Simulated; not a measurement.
# Bi2F2, PBE: a self-consistent calculation at fixed positions

Program: an electronic-structure code (development build), plane waves with its own PAW datasets. The cell is a known structure type with other elements put in, at an estimated volume. It was generated, and needn't be a real material.

## Input

Lengths are in Å, energies in eV and positions fractional. Keys for the starting density, mixing and convergence are left out.

```yaml
crystal:
  lattice:
    - [0.0, 3.797038, 0.0]
    - [3.797038, 0.0, 0.0]
    - [1.898519, 1.898519, -5.654059]
  atoms:
    - { symbol: Bi, position: [0.111, 0.111, 0.778] }
    - { symbol: Bi, position: [0.889, 0.889, 0.222] }
    - { symbol: F, position: [0.323, 0.323, 0.354] }
    - { symbol: F, position: [0.677, 0.677, 0.646] }
kpoints:
  mp_grid: { grid: [5, 5, 3], shift: [0.0, 0.0, 0.0] }
magnetization:
  spin_polarized: false
scf:
  occupations: { method: fermi_dirac }
  lower_state_search: "off"
hamiltonian:
  pseudopotentials: { kind: paw }
  xc: pbe
basis:
  ecutwfc: 420
```

## Result

- Free energy: -26406.7421 eV per cell, -6601.6855 eV per atom (its zero depends on the PAW datasets)
- Energy extrapolated to zero smearing: -26406.6948 eV per cell
- Valence electrons: 44
- k-points at the start of the run: 24
- Spin: not polarised

Electrons near each atom are the smooth valence density's integral over a sphere (radii in Å: Bi 1.40, F 0.96). The spheres may overlap, only waves up to 11 Å⁻¹ are summed, and the values aren't ionic charges.

| Atom | Electrons |
|---|---|
| Bi 1 | 12.79 |
| Bi 2 | 12.79 |
| F 3 | 6.64 |
| F 4 | 6.64 |

Long-wave Fourier components of the smooth valence density, as its integral over the cell times exp(-iG·r), in electrons:

| h k l | d, Å | Re | Im |
|---|---|---|---|
| 0 0 1 | 5.654 | -3.61 | 0.00 |
| 0 1 0 | 3.599 | 9.00 | 0.00 |
| 0 1 1 | 3.599 | 9.00 | 0.00 |
| 1 0 0 | 3.599 | 9.00 | 0.00 |
| 1 0 1 | 3.599 | 9.00 | 0.00 |
| 0 0 2 | 2.827 | -16.3 | 0.00 |
| 1 1 1 | 2.685 | 24.1 | 0.00 |
| 1 -1 0 | 2.685 | 24.1 | 0.00 |
| 0 1 2 | 2.675 | 3.23 | 0.00 |
| 0 1 -1 | 2.675 | 3.23 | 0.00 |
| 1 0 2 | 2.675 | 3.23 | 0.00 |
| 1 0 -1 | 2.675 | 3.23 | 0.00 |
| 1 1 0 | 2.425 | -3.68 | 0.00 |
| 1 1 2 | 2.425 | -3.68 | 0.00 |

This state isn't known to be the ground state.
